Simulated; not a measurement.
# Se6Al4, r2SCAN: a self-consistent calculation at fixed positions

Program: an electronic-structure code (development build), plane waves with its own PAW datasets. The cell is a slab in vacuum. It was generated, and needn't be a real material.

## Input

Lengths are in Å, energies in eV and positions fractional. Keys for the starting density, mixing and convergence are left out.

```yaml
crystal:
  lattice:
    - [6.972032, 0.0, 0.0]
    - [3.630312, -6.925912, 0.0]
    - [0.0, 0.0, 15.956605]
  atoms:
    - { symbol: Se, position: [0.017956, 0.216517, 0.267639] }
    - { symbol: Se, position: [0.963874, 0.726043, 0.31828] }
    - { symbol: Se, position: [0.11638, 0.007112, 0.035029] }
    - { symbol: Se, position: [0.004877, 0.562754, 0.094058] }
    - { symbol: Se, position: [0.565328, 0.09213, 0.143199] }
    - { symbol: Se, position: [0.437258, 0.660069, 0.194532] }
    - { symbol: Al, position: [0.765877, 0.080539, 0.279259] }
    - { symbol: Al, position: [0.856177, 0.5482, 0.22427] }
    - { symbol: Al, position: [0.265836, 0.013333, 0.15892] }
    - { symbol: Al, position: [0.404768, 0.461878, 0.097973] }
kpoints:
  mp_grid: { grid: [3, 3, 1], shift: [0.0, 0.5, 0.0] }
magnetization:
  spin_polarized: false
scf:
  occupations: { method: fermi_dirac, width: 0.0147 }
  lower_state_search: "off"
hamiltonian:
  pseudopotentials: { kind: paw }
  xc: r2scan
basis:
  ecutwfc: 500
```

## Result

- Free energy: -35034.0059 eV per cell, -3503.4006 eV per atom (its zero depends on the PAW datasets)
- Energy extrapolated to zero smearing: -35034.0058 eV per cell
- Valence electrons: 108
- k-points at the start of the run: 5
- Spin: not polarised

Electrons near each atom are the smooth valence density's integral over a sphere (radii in Å: Se 1.40, Al 1.40). The spheres may overlap, only waves up to 11 Å⁻¹ are summed, and the values aren't ionic charges.

| Atom | Electrons |
|---|---|
| Se 1 | 15.18 |
| Se 2 | 15.01 |
| Se 3 | 14.95 |
| Se 4 | 15.03 |
| Se 5 | 14.99 |
| Se 6 | 15.14 |
| Al 7 | 1.80 |
| Al 8 | 2.11 |
| Al 9 | 2.23 |
| Al 10 | 1.84 |

Long-wave Fourier components of the smooth valence density, as its integral over the cell times exp(-iG·r), in electrons:

| h k l | d, Å | Re | Im |
|---|---|---|---|
| 0 0 1 | 15.957 | 39.2 | -78.7 |
| 0 0 2 | 7.978 | -24.4 | -34.1 |
| 0 1 0 | 6.926 | 6.47 | 8.82 |
| 0 1 1 | 6.353 | 14.3 | -0.65 |
| 0 1 -1 | 6.353 | 1.03 | -2.14 |
| 1 1 0 | 6.279 | -2.68 | -1.46 |
| 1 0 0 | 6.175 | 27.3 | -7.98 |
| 1 1 1 | 5.843 | 1.11 | -0.99 |
| 1 1 -1 | 5.843 | 0.14 | -8.40 |
| 1 0 1 | 5.759 | 0.68 | -25.9 |
| 1 0 -1 | 5.759 | 2.14 | 3.85 |
| 0 0 3 | 5.319 | -0.58 | -3.26 |
| 0 1 2 | 5.230 | 5.79 | -1.94 |
| 0 1 -2 | 5.230 | 11.3 | -0.72 |

This state isn't known to be the ground state.
